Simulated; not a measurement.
# P2ZrH2Sn6Cl2Br6, a composed functional: a self-consistent calculation at fixed positions

Program: an electronic-structure code (development build), plane waves with its own PAW datasets. The cell is a stack of two films. It was generated, and needn't be a real material.

## Input

Lengths are in Å, energies in eV and positions fractional. Keys for the starting density, mixing and convergence are left out.

```yaml
crystal:
  lattice:
    - [7.542446, 0.017988, -0.018813]
    - [-3.786798, -6.498816, 0.056673]
    - [-0.031083, -0.090178, 12.362552]
  atoms:
    - { symbol: P, position: [0.233079, 0.655671, 0.094614] }
    - { symbol: P, position: [0.905799, 0.985389, 0.300937] }
    - { symbol: Zr, position: [0.572141, 0.316907, 0.452615] }
    - { symbol: H, position: [0.248444, 0.653477, 0.22601] }
    - { symbol: H, position: [0.906238, 0.985348, 0.173728] }
    - { symbol: Sn, position: [0.391318, 0.499925, 0.054043] }
    - { symbol: Sn, position: [0.940014, 0.503194, 0.053404] }
    - { symbol: Sn, position: [0.393534, 0.955953, 0.053653] }
    - { symbol: Sn, position: [0.752752, 0.141377, 0.34136] }
    - { symbol: Sn, position: [0.211884, 0.143199, 0.342983] }
    - { symbol: Sn, position: [0.760487, 0.681418, 0.346961] }
    - { symbol: Cl, position: [0.4613, 0.127565, 0.846486] }
    - { symbol: Cl, position: [0.126153, 0.454286, 0.637677] }
    - { symbol: Br, position: [0.082807, 0.169555, 0.846426] }
    - { symbol: Br, position: [0.172072, 0.872969, 0.636611] }
    - { symbol: Br, position: [0.880059, 0.503235, 0.851333] }
    - { symbol: Br, position: [0.500215, 0.415044, 0.634618] }
    - { symbol: Br, position: [0.423687, 0.712655, 0.845532] }
    - { symbol: Br, position: [0.712478, 0.079263, 0.636577] }
kpoints:
  mp_grid: { grid: [3, 3, 2], shift: [0.5, 0.0, 0.0] }
magnetization:
  spin_polarized: false
scf:
  occupations: { method: gaussian, width: 0.0386 }
  lower_state_search: "off"
hamiltonian:
  pseudopotentials: { kind: paw }
  xc: { exchange: r2scan, correlation: pbe }
basis:
  ecutwfc: 500
```

## Result

- Free energy: -60877.8100 eV per cell, -3204.0953 eV per atom (its zero depends on the PAW datasets)
- Energy extrapolated to zero smearing: -60877.8020 eV per cell
- Valence electrons: 164
- k-points at the start of the run: 10
- Spin: not polarised

Electrons near each atom are the smooth valence density's integral over a sphere (radii in Å: P 1.39, Zr 1.40, H 0.66, Sn 1.40, Cl 1.28, Br 1.40). The spheres may overlap, only waves up to 11 Å⁻¹ are summed, and the values aren't ionic charges.

| Atom | Electrons |
|---|---|
| P 1 | 6.31 |
| P 2 | 6.13 |
| Zr 3 | 9.98 |
| H 4 | 0.59 |
| H 5 | 0.65 |
| Sn 6 | 12.30 |
| Sn 7 | 12.60 |
| Sn 8 | 12.44 |
| Sn 9 | 12.55 |
| Sn 10 | 12.60 |
| Sn 11 | 12.64 |
| Cl 12 | 6.10 |
| Cl 13 | 6.00 |
| Br 14 | 5.88 |
| Br 15 | 5.84 |
| Br 16 | 6.01 |
| Br 17 | 6.07 |
| Br 18 | 5.95 |
| Br 19 | 5.87 |

Long-wave Fourier components of the smooth valence density, as its integral over the cell times exp(-iG·r), in electrons:

| h k l | d, Å | Re | Im |
|---|---|---|---|
| 0 0 1 | 12.361 | 5.44 | -16.6 |
| 1 -1 0 | 6.535 | -7.94 | -9.56 |
| 1 0 0 | 6.508 | -10.2 | -2.85 |
| 0 1 0 | 6.489 | -6.15 | -16.0 |
| 0 0 2 | 6.181 | 8.05 | 13.1 |
| 1 -1 -1 | 5.805 | -19.1 | 21.5 |
| 0 1 1 | 5.780 | -14.5 | 11.1 |
| 1 0 1 | 5.766 | 10.6 | -26.4 |
| 1 0 -1 | 5.751 | -14.4 | -19.8 |
| 1 -1 1 | 5.750 | -24.5 | -2.90 |
| 0 1 -1 | 5.712 | -14.4 | 24.5 |
| 1 -1 -2 | 4.517 | -23.6 | -29.8 |
| 0 1 2 | 4.508 | -3.42 | 18.5 |
| 1 0 2 | 4.488 | -37.0 | -6.43 |

This state isn't known to be the ground state.
